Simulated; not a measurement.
# Tl2Cl10, PBE: a self-consistent calculation at fixed positions

Program: an electronic-structure code (development build), plane waves with its own PAW datasets. The cell is a known structure type with other elements put in, at an estimated volume. It was generated, and needn't be a real material.

## Input

Lengths are in Å, energies in eV and positions fractional. Keys for the starting density, mixing and convergence are left out.

```yaml
crystal:
  lattice:
    - [7.102707, 0.0, 0.0]
    - [0.0, 7.646183, 0.0]
    - [0.0, 0.0, 6.268183]
  atoms:
    - { symbol: Tl, position: [0.75, 0.25, 0.17415] }
    - { symbol: Tl, position: [0.25, 0.75, 0.82585] }
    - { symbol: Cl, position: [0.75, 0.95977, 0.17354] }
    - { symbol: Cl, position: [0.75, 0.54023, 0.17354] }
    - { symbol: Cl, position: [0.25, 0.04023, 0.82646] }
    - { symbol: Cl, position: [0.25, 0.45977, 0.82646] }
    - { symbol: Cl, position: [0.49257, 0.25, 0.3487] }
    - { symbol: Cl, position: [0.00743, 0.25, 0.3487] }
    - { symbol: Cl, position: [0.99257, 0.75, 0.6513] }
    - { symbol: Cl, position: [0.50743, 0.75, 0.6513] }
    - { symbol: Cl, position: [0.75, 0.25, 0.83623] }
    - { symbol: Cl, position: [0.25, 0.75, 0.16377] }
kpoints:
  mp_grid: { grid: [3, 3, 3], shift: [0.0, 0.0, 0.0] }
magnetization:
  spin_polarized: false
scf:
  occupations: { method: fermi_dirac }
  lower_state_search: "off"
hamiltonian:
  pseudopotentials: { kind: paw }
  xc: pbe
basis:
  ecutwfc: 420
```

## Result

- Free energy: -33675.7249 eV per cell, -2806.3104 eV per atom (its zero depends on the PAW datasets)
- Energy extrapolated to zero smearing: -33675.5358 eV per cell
- Valence electrons: 96
- k-points at the start of the run: 8
- Spin: not polarised

Electrons near each atom are the smooth valence density's integral over a sphere (radii in Å: Tl 1.40, Cl 1.28). The spheres may overlap, only waves up to 11 Å⁻¹ are summed, and the values aren't ionic charges.

| Atom | Electrons |
|---|---|
| Tl 1 | 12.42 |
| Tl 2 | 12.42 |
| Cl 3 | 6.22 |
| Cl 4 | 6.22 |
| Cl 5 | 6.22 |
| Cl 6 | 6.22 |
| Cl 7 | 6.35 |
| Cl 8 | 6.35 |
| Cl 9 | 6.35 |
| Cl 10 | 6.35 |
| Cl 11 | 6.36 |
| Cl 12 | 6.36 |

Long-wave Fourier components of the smooth valence density, as its integral over the cell times exp(-iG·r), in electrons:

| h k l | d, Å | Re | Im |
|---|---|---|---|
| 0 0 1 | 6.268 | 13.2 | 0.00 |
| 1 1 0 | 5.204 | 24.7 | 0.00 |
| 1 -1 0 | 5.204 | -24.7 | 0.00 |
| 0 1 1 | 4.848 | -20.8 | 0.00 |
| 0 1 -1 | 4.848 | 20.8 | 0.00 |
| 1 0 1 | 4.700 | 25.5 | 0.00 |
| 1 0 -1 | 4.700 | -25.5 | 0.00 |
| 1 1 1 | 4.004 | 11.2 | 0.00 |
| 1 1 -1 | 4.004 | 11.2 | 0.00 |
| 1 -1 1 | 4.004 | -11.2 | 0.00 |
| 1 -1 -1 | 4.004 | -11.2 | 0.00 |
| 0 2 0 | 3.823 | -27.7 | 0.00 |
| 2 0 0 | 3.551 | -23.9 | 0.00 |
| 0 2 1 | 3.264 | 4.40 | 0.00 |

This state isn't known to be the ground state.
